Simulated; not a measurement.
# PbRbF6S, a composed functional: a self-consistent calculation at fixed positions

Program: an electronic-structure code (development build), plane waves with its own PAW datasets. The cell is a crystal's, with a point defect. It was generated, and needn't be a real material.

## Input

Lengths are in Å, energies in eV and positions fractional. Keys for the starting density, mixing and convergence are left out.

```yaml
crystal:
  lattice:
    - [4.093603, 2.366458, 2.793699]
    - [-4.096242, 2.36916, 2.795282]
    - [0.00102, -4.731369, 2.790884]
  atoms:
    - { symbol: Pb, position: [0.001197, 0.998245, 0.004395] }
    - { symbol: Rb, position: [0.497987, 0.496443, 0.503375] }
    - { symbol: F, position: [0.719073, 0.786605, 0.100474] }
    - { symbol: F, position: [0.099718, 0.714151, 0.781614] }
    - { symbol: F, position: [0.786443, 0.109547, 0.701877] }
    - { symbol: F, position: [0.282661, 0.215256, 0.878308] }
    - { symbol: F, position: [0.904586, 0.281741, 0.210865] }
    - { symbol: F, position: [0.204974, 0.888523, 0.271572] }
    - { symbol: S, position: [0.054564, 0.891991, 0.513925] }
kpoints:
  mp_grid: { grid: [4, 4, 4], shift: [0.0, 0.5, 0.5] }
magnetization:
  spin_polarized: false
scf:
  occupations: { method: gaussian, width: 0.0169 }
  lower_state_search: "off"
hamiltonian:
  pseudopotentials: { kind: paw }
  xc: { exchange: rpbe, correlation: pbe }
basis:
  ecutwfc: 420
```

## Result

- Free energy: -20957.9277 eV per cell, -2328.6586 eV per atom (its zero depends on the PAW datasets)
- Energy extrapolated to zero smearing: -20957.9277 eV per cell
- Valence electrons: 71
- k-points at the start of the run: 32
- Spin: not polarised

Electrons near each atom are the smooth valence density's integral over a sphere (radii in Å: Pb 1.40, Rb 1.40, F 0.96, S 1.32). The spheres may overlap, only waves up to 11 Å⁻¹ are summed, and the values aren't ionic charges.

| Atom | Electrons |
|---|---|
| Pb 1 | 12.65 |
| Rb 2 | 7.44 |
| F 3 | 6.72 |
| F 4 | 6.75 |
| F 5 | 6.68 |
| F 6 | 6.69 |
| F 7 | 6.71 |
| F 8 | 6.89 |
| S 9 | 5.95 |

Long-wave Fourier components of the smooth valence density, as its integral over the cell times exp(-iG·r), in electrons:

| h k l | d, Å | Re | Im |
|---|---|---|---|
| 0 1 0 | 5.418 | 17.8 | 2.56 |
| 1 0 0 | 5.414 | 19.8 | -1.48 |
| 0 0 1 | 5.414 | 9.78 | 0.84 |
| 0 1 -1 | 4.099 | 8.10 | -1.19 |
| 1 0 -1 | 4.097 | 7.71 | 1.60 |
| 1 -1 0 | 4.095 | 14.1 | -3.08 |
| 1 1 0 | 3.610 | 18.9 | 1.68 |
| 0 1 1 | 3.607 | 14.2 | -1.16 |
| 1 0 1 | 3.607 | 13.7 | 0.01 |
| 1 1 -1 | 3.270 | 7.35 | -1.11 |
| 1 -1 1 | 3.266 | 9.84 | 2.11 |
| 1 -1 -1 | 3.265 | 8.21 | 1.77 |
| 1 1 1 | 2.793 | -22.9 | -2.22 |
| 0 2 0 | 2.709 | -6.08 | 2.06 |

This state isn't known to be the ground state.
